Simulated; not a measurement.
# Na6O5Pb, a composed functional: a self-consistent calculation at fixed positions

Program: an electronic-structure code (development build), plane waves with its own PAW datasets. The cell is disordered. It was generated, and needn't be a real material.

## Input

Lengths are in Å, energies in eV and positions fractional. Keys for the starting density, mixing and convergence are left out.

```yaml
crystal:
  lattice:
    - [6.039001, 0.826021, -1.288117]
    - [-0.136589, 5.930806, -0.939328]
    - [-0.565818, -0.203659, 5.296384]
  atoms:
    - { symbol: Na, position: [0.999244, 0.005863, 0.293499] }
    - { symbol: Na, position: [0.981047, 0.701289, 0.764385] }
    - { symbol: Na, position: [0.168725, 0.337945, 0.086576] }
    - { symbol: Na, position: [0.35723, 0.679426, 0.536287] }
    - { symbol: O, position: [0.496815, 0.406177, 0.805992] }
    - { symbol: O, position: [0.372454, 0.135192, 0.473551] }
    - { symbol: O, position: [0.236663, 0.307114, 0.678675] }
    - { symbol: O, position: [0.302698, 0.893811, 0.123101] }
    - { symbol: O, position: [0.15221, 0.029279, 0.750753] }
    - { symbol: Na, position: [0.690878, 0.491768, 0.252316] }
    - { symbol: Na, position: [0.542096, 0.055675, 0.937661] }
    - { symbol: Pb, position: [0.779895, 0.234261, 0.665375] }
kpoints:
  mp_grid: { grid: [3, 3, 4], shift: [0.5, 0.0, 0.0] }
magnetization:
  spin_polarized: false
scf:
  occupations: { method: fermi_dirac, width: 0.0687 }
  lower_state_search: "off"
hamiltonian:
  pseudopotentials: { kind: paw }
  xc: { exchange: r2scan, correlation: pbesol }
basis:
  ecutwfc: 500
```

## Result

- Free energy: -23715.8524 eV per cell, -1976.3210 eV per atom (its zero depends on the PAW datasets)
- Energy extrapolated to zero smearing: -23715.8233 eV per cell
- Valence electrons: 98
- k-points at the start of the run: 19
- Spin: not polarised

Electrons near each atom are the smooth valence density's integral over a sphere (radii in Å: Na 1.40, O 0.95, Pb 1.40). The spheres may overlap, only waves up to 11 Å⁻¹ are summed, and the values aren't ionic charges.

| Atom | Electrons |
|---|---|
| Na 1 | 8.49 |
| Na 2 | 8.33 |
| Na 3 | 8.41 |
| Na 4 | 8.30 |
| O 5 | 5.62 |
| O 6 | 5.45 |
| O 7 | 5.48 |
| O 8 | 5.44 |
| O 9 | 5.54 |
| Na 10 | 8.40 |
| Na 11 | 8.47 |
| Pb 12 | 12.16 |

Long-wave Fourier components of the smooth valence density, as the integral over the cell of the density times exp(-iG·r), in electrons:

| h k l | d, Å | Re | Im |
|---|---|---|---|
| 1 0 0 | 5.893 | -1.24 | -11.1 |
| 0 1 0 | 5.873 | 5.94 | -17.0 |
| 0 0 1 | 5.000 | -2.39 | 13.3 |
| 1 0 -1 | 4.528 | -0.61 | -0.21 |
| 1 1 0 | 4.355 | 9.60 | -3.77 |
| 0 1 -1 | 4.139 | -4.04 | -0.07 |
| 1 1 -1 | 4.012 | 0.61 | 3.90 |
| 1 -1 0 | 3.990 | 0.56 | -11.0 |
| 0 1 1 | 3.545 | 7.81 | -2.88 |
| 1 0 1 | 3.356 | -0.50 | -1.33 |
| 1 -1 -1 | 3.272 | -3.86 | 5.99 |
| 1 -1 1 | 2.985 | -0.38 | -9.99 |
| 2 0 -1 | 2.947 | 11.3 | -21.3 |
| 2 0 0 | 2.947 | -2.88 | -0.32 |

This state isn't known to be the ground state.
